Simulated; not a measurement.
# CoW2B2, PBE: a self-consistent calculation at fixed positions

Program: an electronic-structure code (development build), plane waves with its own PAW datasets. The cell is strained, with displaced atoms. It was generated, and needn't be a real material.

## Input

Lengths are in Å, energies in eV and positions fractional. Keys for the starting density, mixing and convergence are left out.

```yaml
crystal:
  lattice:
    - [0.001843, 0.005511, 3.11825]
    - [3.463782, -2.236065, 1.557219]
    - [3.459254, 2.231902, -1.553114]
  atoms:
    - { symbol: Co, position: [0.011431, 0.994562, 0.023994] }
    - { symbol: W, position: [0.499679, 0.709227, 0.703602] }
    - { symbol: W, position: [0.523955, 0.311255, 0.280721] }
    - { symbol: B, position: [0.825328, 0.704544, 0.338879] }
    - { symbol: B, position: [0.214835, 0.297807, 0.701137] }
kpoints:
  mp_grid: { grid: [7, 5, 5], shift: [0.5, 0.5, 0.5] }
magnetization:
  spin_polarized: false
scf:
  occupations: { method: gaussian, width: 0.1016 }
  lower_state_search: "off"
hamiltonian:
  pseudopotentials: { kind: paw }
  xc: pbe
basis:
  ecutwfc: 420
```

## Result

- Free energy: -26209.2490 eV per cell, -5241.8498 eV per atom (its zero depends on the PAW datasets)
- Energy extrapolated to zero smearing: -26209.2428 eV per cell
- Valence electrons: 51
- k-points at the start of the run: 88
- Spin: not polarised

Electrons near each atom are the smooth valence density's integral over a sphere (radii in Å: Co 1.39, W 1.40, B 1.15). The spheres may overlap, only waves up to 11 Å⁻¹ are summed, and the values aren't ionic charges.

| Atom | Electrons |
|---|---|
| Co 1 | 17.97 |
| W 2 | 13.05 |
| W 3 | 12.98 |
| B 4 | 3.61 |
| B 5 | 3.48 |

Long-wave Fourier components of the smooth valence density, as its integral over the cell times exp(-iG·r), in electrons:

| h k l | d, Å | Re | Im |
|---|---|---|---|
| 0 1 0 | 3.759 | 7.11 | 0.88 |
| 0 0 1 | 3.755 | 7.86 | -2.13 |
| 0 1 1 | 3.462 | 2.36 | -1.84 |
| 1 1 0 | 2.844 | 15.0 | -0.85 |
| 1 0 -1 | 2.842 | 11.9 | 0.70 |
| 1 0 0 | 2.562 | 0.37 | -0.03 |
| 1 1 -1 | 2.554 | 0.72 | 3.52 |
| 0 1 -1 | 2.237 | 18.7 | 0.70 |
| 1 1 1 | 2.060 | 16.7 | -2.56 |
| 1 -1 -1 | 2.059 | 17.3 | 0.02 |
| 1 2 0 | 2.057 | 16.1 | -1.31 |
| 1 0 -2 | 2.053 | 17.5 | 1.02 |
| 0 2 1 | 2.052 | 15.9 | -1.26 |
| 0 1 2 | 2.050 | 14.6 | -2.21 |

This state isn't known to be the ground state.
